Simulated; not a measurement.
# H4PtNa2NBiCa3, a composed functional: a self-consistent calculation at fixed positions

Program: an electronic-structure code (development build), plane waves with its own PAW datasets. The cell is a stack of two films. It was generated, and needn't be a real material.

## Input

Lengths are in Å, energies in eV and positions fractional. Keys for the starting density, mixing and convergence are left out.

```yaml
crystal:
  lattice:
    - [4.867775, -0.00986, -0.024929]
    - [-0.216176, -4.844921, -0.034684]
    - [-0.044774, 0.064513, 8.889417]
  atoms:
    - { symbol: H, position: [0.60064, 0.800945, 0.091173] }
    - { symbol: H, position: [0.883388, 0.513323, 0.334184] }
    - { symbol: H, position: [0.101244, 0.30515, 0.15209] }
    - { symbol: H, position: [0.314284, 0.091487, 0.331794] }
    - { symbol: Pt, position: [0.103486, 0.31943, 0.336131] }
    - { symbol: Na, position: [0.616758, 0.304771, 0.126802] }
    - { symbol: Na, position: [0.106489, 0.808204, 0.121987] }
    - { symbol: "N", position: [0.632004, 0.640116, 0.59308] }
    - { symbol: Bi, position: [0.150358, 0.138119, 0.85195] }
    - { symbol: Ca, position: [0.141657, 0.638833, 0.58976] }
    - { symbol: Ca, position: [0.633024, 0.632724, 0.853445] }
    - { symbol: Ca, position: [0.642885, 0.128407, 0.594689] }
kpoints:
  mp_grid: { grid: [4, 4, 2], shift: [0.5, 0.0, 0.5] }
magnetization:
  spin_polarized: false
scf:
  occupations: { method: gaussian, width: 0.0199 }
  lower_state_search: "off"
hamiltonian:
  pseudopotentials: { kind: paw }
  xc: { exchange: r2scan, correlation: pbesol }
basis:
  ecutwfc: 500
```

## Result

- Free energy: -33887.7224 eV per cell, -2823.9769 eV per atom (its zero depends on the PAW datasets)
- Energy extrapolated to zero smearing: -33887.7224 eV per cell
- Valence electrons: 90
- k-points at the start of the run: 16
- Spin: not polarised

Electrons near each atom are the smooth valence density's integral over a sphere (radii in Å: H 0.66, Pt 1.40, Na 1.40, N 1.02, Bi 1.40, Ca 1.40). The spheres may overlap, only waves up to 11 Å⁻¹ are summed, and the values aren't ionic charges.

| Atom | Electrons |
|---|---|
| H 1 | 0.64 |
| H 2 | 0.87 |
| H 3 | 0.68 |
| H 4 | 0.79 |
| Pt 5 | 17.55 |
| Na 6 | 8.27 |
| Na 7 | 8.31 |
| N 8 | 4.75 |
| Bi 9 | 13.03 |
| Ca 10 | 8.56 |
| Ca 11 | 8.54 |
| Ca 12 | 8.50 |

Long-wave Fourier components of the smooth valence density, as its integral over the cell times exp(-iG·r), in electrons:

| h k l | d, Å | Re | Im |
|---|---|---|---|
| 0 0 1 | 8.888 | -1.80 | 1.48 |
| 1 0 0 | 4.863 | 10.8 | -8.92 |
| 0 1 0 | 4.845 | -6.42 | -12.9 |
| 0 0 2 | 4.444 | -5.04 | -2.58 |
| 1 0 -1 | 4.286 | 3.87 | 10.5 |
| 0 1 -1 | 4.280 | 17.9 | -3.52 |
| 1 0 1 | 4.247 | -8.76 | -10.4 |
| 0 1 1 | 4.228 | -4.04 | 7.78 |
| 1 -1 0 | 3.508 | 4.97 | -0.77 |
| 1 1 0 | 3.361 | -2.44 | -7.16 |
| 0 1 -2 | 3.299 | -13.7 | 9.71 |
| 1 0 -2 | 3.298 | -18.2 | -6.61 |
| 1 -1 1 | 3.266 | 12.2 | -5.86 |
| 1 0 2 | 3.263 | 6.16 | 17.0 |

This state isn't known to be the ground state.
